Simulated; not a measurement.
# Hf12Si12Te12, r2SCAN: a self-consistent calculation at fixed positions

Program: an electronic-structure code (development build), plane waves with its own PAW datasets. The cell is a slab in vacuum. It was generated, and needn't be a real material.

## Input

Lengths are in Å, energies in eV and positions fractional. Keys for the starting density, mixing and convergence are left out.

```yaml
crystal:
  lattice:
    - [3.814722, 0.0, 0.0]
    - [0.4646, -9.810526, 0.0]
    - [0.0, 0.0, 31.789992]
  atoms:
    - { symbol: Hf, position: [0.993287, 0.240205, 0.084941] }
    - { symbol: Hf, position: [0.049129, 0.238605, 0.207911] }
    - { symbol: Hf, position: [0.099479, 0.256982, 0.314495] }
    - { symbol: Hf, position: [0.198108, 0.252965, 0.42881] }
    - { symbol: Hf, position: [0.22543, 0.279124, 0.549527] }
    - { symbol: Hf, position: [0.252588, 0.287567, 0.679096] }
    - { symbol: Hf, position: [0.48346, 0.787876, 0.023931] }
    - { symbol: Hf, position: [0.606983, 0.776822, 0.143782] }
    - { symbol: Hf, position: [0.592617, 0.808088, 0.255253] }
    - { symbol: Hf, position: [0.660636, 0.83617, 0.382713] }
    - { symbol: Hf, position: [0.66815, 0.841802, 0.501477] }
    - { symbol: Hf, position: [0.710813, 0.849105, 0.610528] }
    - { symbol: Si, position: [0.982633, 0.976711, 0.030159] }
    - { symbol: Si, position: [0.054665, 0.013988, 0.147126] }
    - { symbol: Si, position: [0.120503, 0.01174, 0.260928] }
    - { symbol: Si, position: [0.127993, 0.039241, 0.378154] }
    - { symbol: Si, position: [0.209874, 0.044283, 0.499015] }
    - { symbol: Si, position: [0.17406, 0.077222, 0.621084] }
    - { symbol: Si, position: [0.560144, 0.9944, 0.081577] }
    - { symbol: Si, position: [0.586683, 0.034872, 0.198427] }
    - { symbol: Si, position: [0.651058, 0.05137, 0.321825] }
    - { symbol: Si, position: [0.684941, 0.993885, 0.447701] }
    - { symbol: Si, position: [0.653835, 0.067924, 0.555511] }
    - { symbol: Si, position: [0.800352, 0.063614, 0.67127] }
    - { symbol: Te, position: [0.049757, 0.622707, 0.085909] }
    - { symbol: Te, position: [0.074553, 0.667842, 0.203211] }
    - { symbol: Te, position: [0.084362, 0.6681, 0.321411] }
    - { symbol: Te, position: [0.241918, 0.675045, 0.441888] }
    - { symbol: Te, position: [0.226368, 0.699554, 0.561827] }
    - { symbol: Te, position: [0.215992, 0.698253, 0.662888] }
    - { symbol: Te, position: [0.466169, 0.337635, 0.035829] }
    - { symbol: Te, position: [0.526652, 0.388644, 0.140257] }
    - { symbol: Te, position: [0.576124, 0.395898, 0.258959] }
    - { symbol: Te, position: [0.57185, 0.395834, 0.381157] }
    - { symbol: Te, position: [0.637308, 0.402836, 0.503298] }
    - { symbol: Te, position: [0.770654, 0.438355, 0.60939] }
kpoints:
  mp_grid: { grid: [5, 2, 1], shift: [0.0, 0.5, 0.0] }
magnetization:
  spin_polarized: false
scf:
  occupations: { method: fermi_dirac }
  lower_state_search: "off"
hamiltonian:
  pseudopotentials: { kind: paw }
  xc: r2scan
basis:
  ecutwfc: 500
```

## Result

- Free energy: -280412.4124 eV per cell, -7789.2337 eV per atom (its zero depends on the PAW datasets)
- Energy extrapolated to zero smearing: -280412.1845 eV per cell
- Valence electrons: 552
- k-points at the start of the run: 5
- Spin: not polarised

Electrons near each atom are the smooth valence density's integral over a sphere (radii in Å: Hf 1.40, Si 1.40, Te 1.40). The spheres may overlap, only waves up to 11 Å⁻¹ are summed, and the values aren't ionic charges.

| Atom | Electrons |
|---|---|
| Hf 1 | 23.99 |
| Hf 2 | 23.86 |
| Hf 3 | 23.84 |
| Hf 4 | 23.88 |
| Hf 5 | 24.09 |
| Hf 6 | 23.62 |
| Hf 7 | 23.79 |
| Hf 8 | 23.82 |
| Hf 9 | 23.87 |
| Hf 10 | 23.88 |
| Hf 11 | 24.15 |
| Hf 12 | 23.92 |
| Si 13 | 3.35 |
| Si 14 | 3.29 |
| Si 15 | 3.36 |
| Si 16 | 3.42 |
| Si 17 | 3.52 |
| Si 18 | 3.46 |
| Si 19 | 3.35 |
| Si 20 | 3.43 |
| Si 21 | 3.35 |
| Si 22 | 3.68 |
| Si 23 | 3.43 |
| Si 24 | 3.31 |
| Te 25 | 14.15 |
| Te 26 | 14.32 |
| Te 27 | 14.14 |
| Te 28 | 14.15 |
| Te 29 | 14.26 |
| Te 30 | 14.11 |
| Te 31 | 14.32 |
| Te 32 | 14.19 |
| Te 33 | 14.26 |
| Te 34 | 14.30 |
| Te 35 | 14.33 |
| Te 36 | 14.10 |

Long-wave Fourier components of the smooth valence density, as its integral over the cell times exp(-iG·r), in electrons:

| h k l | d, Å | Re | Im |
|---|---|---|---|
| 0 0 1 | 31.790 | -116 | -162 |
| 0 0 2 | 15.895 | 37.9 | -118 |
| 0 0 3 | 10.597 | 22.2 | -3.53 |
| 0 1 0 | 9.810 | -19.2 | 1.81 |
| 0 1 1 | 9.374 | -0.63 | 9.70 |
| 0 1 -1 | 9.374 | -3.56 | -0.23 |
| 0 1 2 | 8.348 | 11.3 | 29.9 |
| 0 1 -2 | 8.348 | 0.80 | 1.45 |
| 0 0 4 | 7.947 | -22.5 | -26.4 |
| 0 1 3 | 7.199 | -17.2 | 0.28 |
| 0 1 -3 | 7.199 | 16.0 | -7.97 |
| 0 0 5 | 6.358 | 5.49 | -50.0 |
| 0 1 4 | 6.175 | 7.45 | 1.58 |
| 0 1 -4 | 6.175 | 9.74 | -7.49 |

This state isn't known to be the ground state.
